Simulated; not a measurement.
# SSr, a composed functional: a self-consistent calculation at fixed positions

Program: an electronic-structure code (development build), plane waves with its own PAW datasets. The cell matches entry 7101265 of the Crystallography Open Database, at 1.030 times its volume per atom.

## Input

Lengths are in Å, energies in eV and positions fractional. Keys for the starting density, mixing and convergence are left out.

```yaml
crystal:
  lattice:
    - [0.0, 3.039532, 3.039532]
    - [3.039532, 0.0, 3.039532]
    - [3.039532, 3.039532, 0.0]
  atoms:
    - { symbol: S, position: [0.0, 0.0, 0.0] }
    - { symbol: Sr, position: [0.5, 0.5, 0.5] }
kpoints:
  mp_grid: { grid: [5, 5, 5], shift: [0.0, 0.0, 0.0] }
magnetization:
  spin_polarized: false
scf:
  occupations: { method: tetrahedron }
  lower_state_search: "off"
hamiltonian:
  pseudopotentials: { kind: paw }
  xc:
    exchange: { pbe: { weight: 1.0, kappa: 1.061, mu: 0.1288 } }
    correlation: pbe
basis:
  ecutwfc: 420
```

## Result

- Free energy: -4377.9943 eV per cell, -2188.9972 eV per atom (its zero depends on the PAW datasets)
- Valence electrons: 16
- k-points at the start of the run: 10
- Spin: not polarised

Electrons near each atom are the smooth valence density's integral over a sphere (radii in Å: S 1.32, Sr 1.40). The spheres may overlap, only waves up to 11 Å⁻¹ are summed, and the values aren't ionic charges.

| Atom | Electrons |
|---|---|
| S 1 | 5.32 |
| Sr 2 | 8.02 |

Long-wave Fourier components of the smooth valence density, as its integral over the cell times exp(-iG·r), in electrons:

| h k l | d, Å | Re | Im |
|---|---|---|---|
| 0 1 0 | 3.510 | -2.05 | 0.00 |
| 1 0 0 | 3.510 | -2.05 | 0.00 |
| 0 0 1 | 3.510 | -2.05 | 0.00 |
| 1 1 1 | 3.510 | -2.05 | 0.00 |
| 0 1 1 | 3.039 | 7.46 | 0.00 |
| 1 0 1 | 3.039 | 7.46 | 0.00 |
| 1 1 0 | 3.039 | 7.46 | 0.00 |
| 1 -1 0 | 2.149 | 3.77 | 0.00 |
| 0 1 -1 | 2.149 | 3.77 | 0.00 |
| 1 0 -1 | 2.149 | 3.77 | 0.00 |
| 1 2 1 | 2.149 | 3.77 | 0.00 |
| 2 1 1 | 2.149 | 3.77 | 0.00 |
| 1 1 2 | 2.149 | 3.77 | 0.00 |
| 1 -1 1 | 1.833 | -1.42 | 0.00 |

This state isn't known to be the ground state.
